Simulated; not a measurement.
# Tm2O4I2Bi2Br2, PBE: a self-consistent calculation at fixed positions

Program: an electronic-structure code (development build), plane waves with its own PAW datasets. The cell is a stack of two films. It was generated, and needn't be a real material.

## Input

Lengths are in Å, energies in eV and positions fractional. Keys for the starting density, mixing and convergence are left out.

```yaml
crystal:
  lattice:
    - [3.978066, -0.069286, 0.05777]
    - [0.161284, -8.853539, -0.079843]
    - [0.120645, 0.071631, 7.84961]
  atoms:
    - { symbol: Tm, position: [0.782025, 0.101691, 0.356617] }
    - { symbol: Tm, position: [0.295722, 0.85907, 0.127112] }
    - { symbol: O, position: [0.772077, 0.979357, 0.119255] }
    - { symbol: O, position: [0.259174, 0.988749, 0.359516] }
    - { symbol: I, position: [0.777108, 0.664972, 0.37091] }
    - { symbol: I, position: [0.279185, 0.314015, 0.131844] }
    - { symbol: Bi, position: [0.240404, 0.242949, 0.595592] }
    - { symbol: Bi, position: [0.772191, 0.077666, 0.929214] }
    - { symbol: O, position: [0.23907, 0.196034, 0.874158] }
    - { symbol: O, position: [0.763881, 0.087994, 0.652405] }
    - { symbol: Br, position: [0.284088, 0.821792, 0.805741] }
    - { symbol: Br, position: [0.75458, 0.472649, 0.70385] }
kpoints:
  mp_grid: { grid: [5, 2, 3], shift: [0.5, 0.0, 0.5] }
magnetization:
  spin_polarized: false
scf:
  occupations: { method: fermi_dirac }
  lower_state_search: "off"
hamiltonian:
  pseudopotentials: { kind: paw }
  xc: pbe
basis:
  ecutwfc: 420
```

## Result

- Free energy: -73478.5444 eV per cell, -6123.2120 eV per atom (its zero depends on the PAW datasets)
- Energy extrapolated to zero smearing: -73478.1022 eV per cell
- Valence electrons: 148
- k-points at the start of the run: 16
- Spin: not polarised

Electrons near each atom are the smooth valence density's integral over a sphere (radii in Å: Tm 1.40, O 0.95, I 1.40, Bi 1.40, Br 1.40). The spheres may overlap, only waves up to 11 Å⁻¹ are summed, and the values aren't ionic charges.

| Atom | Electrons |
|---|---|
| Tm 1 | 21.16 |
| Tm 2 | 21.10 |
| O 3 | 6.05 |
| O 4 | 5.68 |
| I 5 | 15.10 |
| I 6 | 15.11 |
| Bi 7 | 12.69 |
| Bi 8 | 13.53 |
| O 9 | 5.66 |
| O 10 | 5.62 |
| Br 11 | 6.16 |
| Br 12 | 6.04 |

Long-wave Fourier components of the smooth valence density, as its integral over the cell times exp(-iG·r), in electrons:

| h k l | d, Å | Re | Im |
|---|---|---|---|
| 0 1 0 | 8.848 | 44.5 | -19.7 |
| 0 0 1 | 7.846 | 3.94 | -29.4 |
| 0 1 -1 | 5.926 | -2.78 | 19.1 |
| 0 1 1 | 5.816 | 24.2 | -7.48 |
| 0 2 0 | 4.424 | -8.06 | -12.1 |
| 1 0 0 | 3.975 | 0.75 | 0.46 |
| 0 0 2 | 3.923 | -5.74 | -1.13 |
| 0 2 -1 | 3.885 | -4.75 | 32.2 |
| 0 2 1 | 3.823 | 4.67 | 29.9 |
| 1 1 0 | 3.676 | 0.34 | 1.84 |
| 0 1 -2 | 3.612 | 5.02 | -12.7 |
| 1 0 1 | 3.590 | -5.98 | -22.1 |
| 1 -1 0 | 3.578 | 1.62 | 10.9 |
| 0 1 2 | 3.561 | -0.21 | 3.16 |

This state isn't known to be the ground state.
